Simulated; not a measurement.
# SrBiCs2Cl6, BLYP: a self-consistent calculation at fixed positions

Program: an electronic-structure code (development build), plane waves with its own PAW datasets. The cell is a known structure type with other elements put in, at an estimated volume, with no exact symmetry. It was generated, and needn't be a real material.

## Input

Lengths are in Å, energies in eV and positions fractional. Keys for the starting density, mixing and convergence are left out.

```yaml
crystal:
  lattice:
    - [-0.00672636, 5.63411228, 5.55892066]
    - [5.44748777, 0.08778611, 5.4644082]
    - [5.5546017, 5.64671374, -0.01932782]
  atoms:
    - { symbol: Sr, position: [0.948624, 0.001859, 0.000107] }
    - { symbol: Bi, position: [0.472181, 0.524221, 0.473129] }
    - { symbol: Cs, position: [0.224107, 0.264768, 0.258966] }
    - { symbol: Cs, position: [0.771332, 0.759698, 0.743171] }
    - { symbol: Cl, position: [0.722995, 0.292898, 0.252707] }
    - { symbol: Cl, position: [0.260924, 0.718287, 0.282872] }
    - { symbol: Cl, position: [0.237853, 0.758858, 0.747942] }
    - { symbol: Cl, position: [0.783377, 0.203018, 0.747182] }
    - { symbol: Cl, position: [0.255036, 0.246889, 0.742291] }
    - { symbol: Cl, position: [0.73107, 0.754141, 0.279052] }
kpoints:
  mp_grid: { grid: [3, 3, 3], shift: [0.0, 0.5, 0.5] }
magnetization:
  spin_polarized: false
scf:
  occupations: { method: gaussian, width: 0.0103 }
  lower_state_search: "off"
hamiltonian:
  pseudopotentials: { kind: paw }
  xc: blyp
basis:
  ecutwfc: 420
```

## Result

- Free energy: -33882.5894 eV per cell, -3388.2589 eV per atom (its zero depends on the PAW datasets)
- Energy extrapolated to zero smearing: -33882.5892 eV per cell
- Valence electrons: 85
- k-points at the start of the run: 14
- Spin: not polarised

Electrons near each atom are the smooth valence density's integral over a sphere (radii in Å: Sr 1.40, Bi 1.40, Cs 1.40, Cl 1.28). The spheres may overlap, only waves up to 11 Å⁻¹ are summed, and the values aren't ionic charges.

| Atom | Electrons |
|---|---|
| Sr 1 | 8.25 |
| Bi 2 | 12.94 |
| Cs 3 | 6.66 |
| Cs 4 | 6.67 |
| Cl 5 | 6.28 |
| Cl 6 | 6.37 |
| Cl 7 | 6.25 |
| Cl 8 | 6.33 |
| Cl 9 | 6.23 |
| Cl 10 | 6.29 |

Long-wave Fourier components of the smooth valence density, as its integral over the cell times exp(-iG·r), in electrons:

| h k l | d, Å | Re | Im |
|---|---|---|---|
| 0 0 1 | 6.451 | -8.04 | -1.67 |
| 1 0 0 | 6.431 | -3.42 | 0.16 |
| 1 1 1 | 6.419 | -7.07 | 0.25 |
| 0 1 0 | 6.286 | -5.02 | 2.09 |
| 1 0 1 | 5.595 | 18.1 | 10.1 |
| 1 1 0 | 5.520 | 18.2 | 3.65 |
| 0 1 1 | 5.503 | 18.6 | 3.98 |
| 1 1 2 | 3.960 | 14.8 | 4.95 |
| 2 1 1 | 3.957 | 13.6 | 8.52 |
| 1 0 -1 | 3.938 | 15.1 | -0.49 |
| 0 1 -1 | 3.903 | 15.2 | -9.12 |
| 1 -1 0 | 3.888 | 15.6 | 7.31 |
| 1 2 1 | 3.857 | 14.8 | 5.44 |
| 2 1 2 | 3.388 | -0.47 | -1.74 |

This state isn't known to be the ground state.
